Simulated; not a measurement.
# BaPd, PBE: a self-consistent calculation at fixed positions

Program: an electronic-structure code (development build), plane waves with its own PAW datasets. The cell is a known structure type with other elements put in, then strained and with its atoms displaced. It was generated, and needn't be a real material.

## Input

Lengths are in Å, energies in eV and positions fractional. Keys for the starting density, mixing and convergence are left out.

```yaml
crystal:
  lattice:
    - [3.83262, 0.013612, -0.029714]
    - [0.013612, 3.873028, -0.011179]
    - [-0.029714, -0.011179, 3.843801]
  atoms:
    - { symbol: Ba, position: [0.98487, 0.027954, 0.990515] }
    - { symbol: Pd, position: [0.563863, 0.552949, 0.472933] }
kpoints:
  mp_grid: { grid: [5, 5, 5], shift: [0.5, 0.0, 0.0] }
magnetization:
  spin_polarized: false
scf:
  occupations: { method: fermi_dirac }
  lower_state_search: "off"
hamiltonian:
  pseudopotentials: { kind: paw }
  xc: pbe
basis:
  ecutwfc: 420
```

## Result

- Free energy: -12923.2967 eV per cell, -6461.6483 eV per atom (its zero depends on the PAW datasets)
- Energy extrapolated to zero smearing: -12923.2908 eV per cell
- Valence electrons: 28
- k-points at the start of the run: 63
- Spin: not polarised

Electrons near each atom are the smooth valence density's integral over a sphere (radii in Å: Ba 1.40, Pd 1.40). The spheres may overlap, only waves up to 11 Å⁻¹ are summed, and the values aren't ionic charges.

| Atom | Electrons |
|---|---|
| Ba 1 | 7.42 |
| Pd 2 | 17.21 |

Long-wave Fourier components of the smooth valence density, as the integral over the cell of the density times exp(-iG·r), in electrons:

| h k l | d, Å | Re | Im |
|---|---|---|---|
| 0 1 0 | 3.873 | -8.16 | 3.65 |
| 0 0 1 | 3.843 | -8.64 | -2.04 |
| 1 0 0 | 3.832 | -7.75 | 5.86 |
| 0 1 -1 | 2.736 | 12.2 | -5.87 |
| 1 0 -1 | 2.735 | 11.9 | -5.75 |
| 1 1 0 | 2.734 | 10.8 | -7.47 |
| 0 1 1 | 2.720 | 13.4 | -2.06 |
| 1 -1 0 | 2.715 | 13.4 | 0.00 |
| 1 0 1 | 2.693 | 13.0 | -2.03 |
| 1 1 -1 | 2.244 | -3.69 | 6.56 |
| 1 -1 -1 | 2.225 | -6.74 | 2.36 |
| 1 1 1 | 2.212 | -5.60 | 4.51 |
| 1 -1 1 | 2.210 | -6.96 | -0.35 |
| 0 2 0 | 1.937 | 6.24 | -4.61 |

This state isn't known to be the ground state.
